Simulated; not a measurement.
# Er4As4Te4, a composed functional: a self-consistent calculation at fixed positions

Program: an electronic-structure code (development build), plane waves with its own PAW datasets. The cell is strained, with displaced atoms. It was generated, and needn't be a real material.

## Input

Lengths are in Å, energies in eV and positions fractional. Keys for the starting density, mixing and convergence are left out.

```yaml
crystal:
  lattice:
    - [7.48875, 0.037291, 0.080513]
    - [0.020067, 4.037305, 0.02716]
    - [0.105457, 0.066108, 9.696261]
  atoms:
    - { symbol: Er, position: [0.224827, 0.236427, 0.342324], spin: 3.0 }
    - { symbol: Er, position: [0.273867, 0.747753, 0.842296], spin: 3.0 }
    - { symbol: Er, position: [0.726827, 0.261423, 0.155768], spin: -3.0 }
    - { symbol: Er, position: [0.77403, 0.766591, 0.652345], spin: -3.0 }
    - { symbol: As, position: [0.095426, 0.25113, 0.040504] }
    - { symbol: As, position: [0.403017, 0.765483, 0.542129] }
    - { symbol: As, position: [0.596167, 0.223922, 0.459221] }
    - { symbol: As, position: [0.907335, 0.765266, 0.972196] }
    - { symbol: Te, position: [0.087045, 0.256747, 0.649959] }
    - { symbol: Te, position: [0.40703, 0.755412, 0.145041] }
    - { symbol: Te, position: [0.583362, 0.258868, 0.84802] }
    - { symbol: Te, position: [0.92139, 0.764522, 0.355336] }
kpoints:
  mp_grid: { grid: [3, 5, 2], shift: [0.5, 0.5, 0.0] }
magnetization:
  spin_polarized: true
scf:
  occupations: { method: fermi_dirac }
hamiltonian:
  pseudopotentials: { kind: paw }
  xc:
    exchange: { pbe: { weight: 1.0, kappa: 1.266, mu: 0.1071 } }
    correlation: { pbe: 1.0 }
basis:
  ecutwfc: 420
```

## Result

- Free energy: -94479.6918 eV per cell, -7873.3077 eV per atom (its zero depends on the PAW datasets)
- Energy extrapolated to zero smearing: -94479.4083 eV per cell
- Valence electrons: 212
- k-points at the start of the run: 16
- Spin: collinear

Electrons near each atom are the smooth valence density's integral over a sphere (radii in Å: Er 1.40, As 1.40, Te 1.40). The spheres may overlap, only waves up to 11 Å⁻¹ are summed, and the values aren't ionic charges. The spin moments are the program's own, from other spheres that don't overlap.

| Atom | Electrons | Spin moment, μB |
|---|---|---|
| Er 1 | 19.94 | 2.61 |
| Er 2 | 19.94 | 2.61 |
| Er 3 | 19.91 | -2.60 |
| Er 4 | 19.93 | -2.60 |
| As 5 | 14.02 | 0.00 |
| As 6 | 14.00 | 0.00 |
| As 7 | 14.00 | 0.00 |
| As 8 | 14.02 | 0.00 |
| Te 9 | 14.19 | 0.00 |
| Te 10 | 14.18 | 0.00 |
| Te 11 | 14.18 | 0.00 |
| Te 12 | 14.19 | 0.00 |

Long-wave Fourier components of the smooth valence density, as its integral over the cell times exp(-iG·r), in electrons:

| h k l | d, Å | Re | Im |
|---|---|---|---|
| 0 0 1 | 9.694 | -0.28 | -0.56 |
| 1 0 0 | 7.487 | 1.02 | -1.64 |
| 1 0 1 | 5.988 | 8.43 | -2.72 |
| 1 0 -1 | 5.865 | 7.77 | 1.04 |
| 0 0 2 | 4.847 | 2.66 | -2.70 |
| 1 0 2 | 4.109 | 28.4 | 1.05 |
| 0 1 0 | 4.037 | 6.22 | 0.03 |
| 1 0 -2 | 4.029 | -25.9 | 2.77 |
| 0 1 1 | 3.744 | -34.2 | -1.33 |
| 2 0 0 | 3.744 | -24.8 | -0.19 |
| 0 1 -1 | 3.709 | 24.3 | 0.56 |
| 1 1 0 | 3.568 | 0.80 | 1.05 |
| 1 -1 0 | 3.539 | -1.16 | 0.24 |
| 2 0 1 | 3.518 | 4.79 | 1.11 |

This state isn't known to be the ground state. An open f shell has many self-consistent states, and a run often ends in a higher one.
